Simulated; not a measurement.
# Ru2O4, PBE0: a self-consistent calculation at fixed positions

Program: an electronic-structure code (development build), plane waves with its own PAW datasets. The cell is strained, with displaced atoms. It was generated, and needn't be a real material.

## Input

Lengths are in Å, energies in eV and positions fractional. Keys for the starting density, mixing and convergence are left out.

```yaml
crystal:
  lattice:
    - [4.532249, -0.016593, -0.059462]
    - [-0.016593, 4.566897, 0.04905]
    - [-0.041124, 0.033923, 3.065625]
  atoms:
    - { symbol: Ru, position: [0.995141, 0.980533, 0.003909], spin: 2.0 }
    - { symbol: Ru, position: [0.491291, 0.509104, 0.504158], spin: -2.0 }
    - { symbol: O, position: [0.307969, 0.312753, 0.994265] }
    - { symbol: O, position: [0.195634, 0.788375, 0.507515] }
    - { symbol: O, position: [0.687505, 0.690198, 0.990588] }
    - { symbol: O, position: [0.812865, 0.191153, 0.504826] }
kpoints:
  mp_grid: { grid: [4, 4, 6], shift: [0, 0, 0] }
magnetization:
  spin_polarized: true
scf:
  occupations: { method: fermi_dirac }
hamiltonian:
  pseudopotentials: { kind: paw }
  xc: pbe0
basis:
  ecutwfc: 420
```

## Result

- Free energy: -14024.8864 eV per cell, -2337.4811 eV per atom (its zero depends on the PAW datasets)
- Energy extrapolated to zero smearing: -14024.8863 eV per cell
- Valence electrons: 56
- k-points at the start of the run: 52
- Spin: collinear
- Total spin moment of the cell: about 0.0 μB

Electrons near each atom are the smooth valence density's integral over a sphere (radii in Å: Ru 1.40, O 0.95). The spheres may overlap, only waves up to 11 Å⁻¹ are summed, and the values aren't ionic charges. The spin moments are the program's own, from other spheres that don't overlap.

| Atom | Electrons | Spin moment, μB |
|---|---|---|
| Ru 1 | 15.62 | 1.07 |
| Ru 2 | 15.91 | -1.01 |
| O 3 | 5.78 | -0.07 |
| O 4 | 5.84 | -0.01 |
| O 5 | 5.84 | 0.00 |
| O 6 | 5.75 | 0.06 |

Long-wave Fourier components of the smooth valence density, as the integral over the cell of the density times exp(-iG·r), in electrons:

| h k l | d, Å | Re | Im |
|---|---|---|---|
| 0 1 0 | 4.566 | -0.87 | 2.41 |
| 1 0 0 | 4.531 | -0.09 | -0.45 |
| 1 -1 0 | 3.227 | 21.9 | 1.12 |
| 1 1 0 | 3.205 | 22.2 | 1.83 |
| 0 0 1 | 3.064 | 0.00 | 0.80 |
| 0 1 1 | 2.570 | 10.6 | -0.07 |
| 1 0 -1 | 2.570 | 10.4 | 1.16 |
| 0 1 -1 | 2.519 | 10.6 | 0.83 |
| 1 0 1 | 2.508 | 10.0 | 0.28 |
| 0 2 0 | 2.283 | 3.01 | 0.26 |
| 2 0 0 | 2.265 | 3.62 | 1.32 |
| 1 -1 -1 | 2.261 | 12.4 | -1.91 |
| 1 1 -1 | 2.219 | -11.8 | 0.76 |
| 1 1 1 | 2.211 | -11.6 | 0.82 |

This state isn't known to be the ground state.
